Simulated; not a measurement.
# Pb2Ga2S4, a composed functional: a self-consistent calculation at fixed positions

Program: an electronic-structure code (development build), plane waves with its own PAW datasets. The cell is a known structure type with other elements put in, at an estimated volume. It was generated, and needn't be a real material.

## Input

Lengths are in Å, energies in eV and positions fractional. Keys for the starting density, mixing and convergence are left out.

```yaml
crystal:
  lattice:
    - [0.0, 5.761011, 0.0]
    - [5.761011, 0.0, 0.0]
    - [2.880506, 2.880506, -5.641506]
  atoms:
    - { symbol: Pb, position: [0.0, 0.0, 0.0] }
    - { symbol: Pb, position: [0.75, 0.25, 0.5] }
    - { symbol: Ga, position: [0.5, 0.5, 0.0] }
    - { symbol: Ga, position: [0.25, 0.75, 0.5] }
    - { symbol: S, position: [0.375, 0.397, 0.75] }
    - { symbol: S, position: [0.603, 0.125, 0.25] }
    - { symbol: S, position: [0.875, 0.853, 0.75] }
    - { symbol: S, position: [0.147, 0.625, 0.25] }
kpoints:
  mp_grid: { grid: [4, 4, 3], shift: [0.0, 0.0, 0.0] }
magnetization:
  spin_polarized: false
scf:
  occupations: { method: fermi_dirac }
  lower_state_search: "off"
hamiltonian:
  pseudopotentials: { kind: paw }
  xc: { exchange: r2scan, correlation: pbe }
basis:
  ecutwfc: 500
```

## Result

- Free energy: -35040.7582 eV per cell, -4380.0948 eV per atom (its zero depends on the PAW datasets)
- Energy extrapolated to zero smearing: -35040.6805 eV per cell
- Valence electrons: 78
- k-points at the start of the run: 17
- Spin: not polarised

Electrons near each atom are the smooth valence density's integral over a sphere (radii in Å: Pb 1.40, Ga 1.40, S 1.32). The spheres may overlap, only waves up to 11 Å⁻¹ are summed, and the values aren't ionic charges.

| Atom | Electrons |
|---|---|
| Pb 1 | 12.16 |
| Pb 2 | 12.16 |
| Ga 3 | 12.01 |
| Ga 4 | 12.01 |
| S 5 | 5.50 |
| S 6 | 5.50 |
| S 7 | 5.50 |
| S 8 | 5.50 |

Long-wave Fourier components of the smooth valence density, as its integral over the cell times exp(-iG·r), in electrons:

| h k l | d, Å | Re | Im |
|---|---|---|---|
| 0 1 0 | 5.131 | -1.13 | 1.13 |
| 0 1 1 | 5.131 | -1.13 | -1.13 |
| 1 0 0 | 5.131 | -1.13 | -1.13 |
| 1 0 1 | 5.131 | -1.13 | 1.13 |
| 1 1 0 | 3.303 | 35.3 | 12.3 |
| 1 1 2 | 3.303 | 35.3 | -12.3 |
| 1 -1 1 | 3.303 | 35.3 | 12.3 |
| 1 -1 -1 | 3.303 | 35.3 | -12.3 |
| 0 1 -1 | 3.149 | -0.78 | -0.78 |
| 1 0 -1 | 3.149 | -0.78 | 0.78 |
| 0 1 2 | 3.149 | -0.78 | 0.78 |
| 1 0 2 | 3.149 | -0.78 | -0.78 |
| 0 2 1 | 2.881 | 22.5 | 0.00 |
| 2 0 1 | 2.881 | 22.5 | 0.00 |

This state isn't known to be the ground state.
